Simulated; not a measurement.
# Sn4Ir2S8, r2SCAN: a self-consistent calculation at fixed positions

Program: an electronic-structure code (development build), plane waves with its own PAW datasets. The cell is a known structure type with other elements put in, at an estimated volume. It was generated, and needn't be a real material.

## Input

Lengths are in Å, energies in eV and positions fractional. Keys for the starting density, mixing and convergence are left out.

```yaml
crystal:
  lattice:
    - [0.0, 5.264808, 5.264808]
    - [5.264808, 0.0, 5.264808]
    - [5.264808, 5.264808, 0.0]
  atoms:
    - { symbol: Sn, position: [0.625, 0.625, 0.625] }
    - { symbol: Sn, position: [0.125, 0.625, 0.625] }
    - { symbol: Sn, position: [0.625, 0.625, 0.125] }
    - { symbol: Sn, position: [0.625, 0.125, 0.625] }
    - { symbol: Ir, position: [0.0, 0.0, 0.0] }
    - { symbol: Ir, position: [0.25, 0.25, 0.25] }
    - { symbol: S, position: [0.384, 0.384, 0.384] }
    - { symbol: S, position: [0.402, 0.866, 0.866] }
    - { symbol: S, position: [0.384, 0.384, 0.848] }
    - { symbol: S, position: [0.866, 0.402, 0.866] }
    - { symbol: S, position: [0.848, 0.384, 0.384] }
    - { symbol: S, position: [0.866, 0.866, 0.866] }
    - { symbol: S, position: [0.384, 0.848, 0.384] }
    - { symbol: S, position: [0.866, 0.866, 0.402] }
kpoints:
  mp_grid: { grid: [3, 3, 3], shift: [0.0, 0.0, 0.0] }
magnetization:
  spin_polarized: false
scf:
  occupations: { method: fermi_dirac }
  lower_state_search: "off"
hamiltonian:
  pseudopotentials: { kind: paw }
  xc: r2scan
basis:
  ecutwfc: 500
```

## Result

- Free energy: -55299.4468 eV per cell, -3949.9605 eV per atom (its zero depends on the PAW datasets)
- Energy extrapolated to zero smearing: -55299.3608 eV per cell
- Valence electrons: 138
- k-points at the start of the run: 4
- Spin: not polarised

Electrons near each atom are the smooth valence density's integral over a sphere (radii in Å: Sn 1.40, Ir 1.40, S 1.32). The spheres may overlap, only waves up to 11 Å⁻¹ are summed, and the values aren't ionic charges.

| Atom | Electrons |
|---|---|
| Sn 1 | 12.36 |
| Sn 2 | 12.36 |
| Sn 3 | 12.36 |
| Sn 4 | 12.36 |
| Ir 5 | 15.81 |
| Ir 6 | 15.81 |
| S 7 | 5.48 |
| S 8 | 5.48 |
| S 9 | 5.48 |
| S 10 | 5.48 |
| S 11 | 5.48 |
| S 12 | 5.48 |
| S 13 | 5.48 |
| S 14 | 5.48 |

Long-wave Fourier components of the smooth valence density, as its integral over the cell times exp(-iG·r), in electrons:

| h k l | d, Å | Re | Im |
|---|---|---|---|
| 0 1 0 | 6.079 | -4.25 | 4.25 |
| 1 0 0 | 6.079 | -4.25 | 4.25 |
| 1 1 1 | 6.079 | -4.25 | -4.25 |
| 0 0 1 | 6.079 | -4.25 | 4.25 |
| 1 2 1 | 3.723 | 24.1 | 0.00 |
| 2 1 1 | 3.723 | 24.1 | 0.00 |
| 0 1 -1 | 3.723 | 24.1 | 0.00 |
| 1 0 -1 | 3.723 | 24.1 | 0.00 |
| 1 1 2 | 3.723 | 24.1 | 0.00 |
| 1 -1 0 | 3.723 | 24.1 | 0.00 |
| 0 2 1 | 3.175 | 21.9 | 21.9 |
| 1 2 2 | 3.175 | 21.9 | -21.9 |
| 2 0 1 | 3.175 | 21.9 | 21.9 |
| 2 1 2 | 3.175 | 21.9 | -21.9 |

This state isn't known to be the ground state.
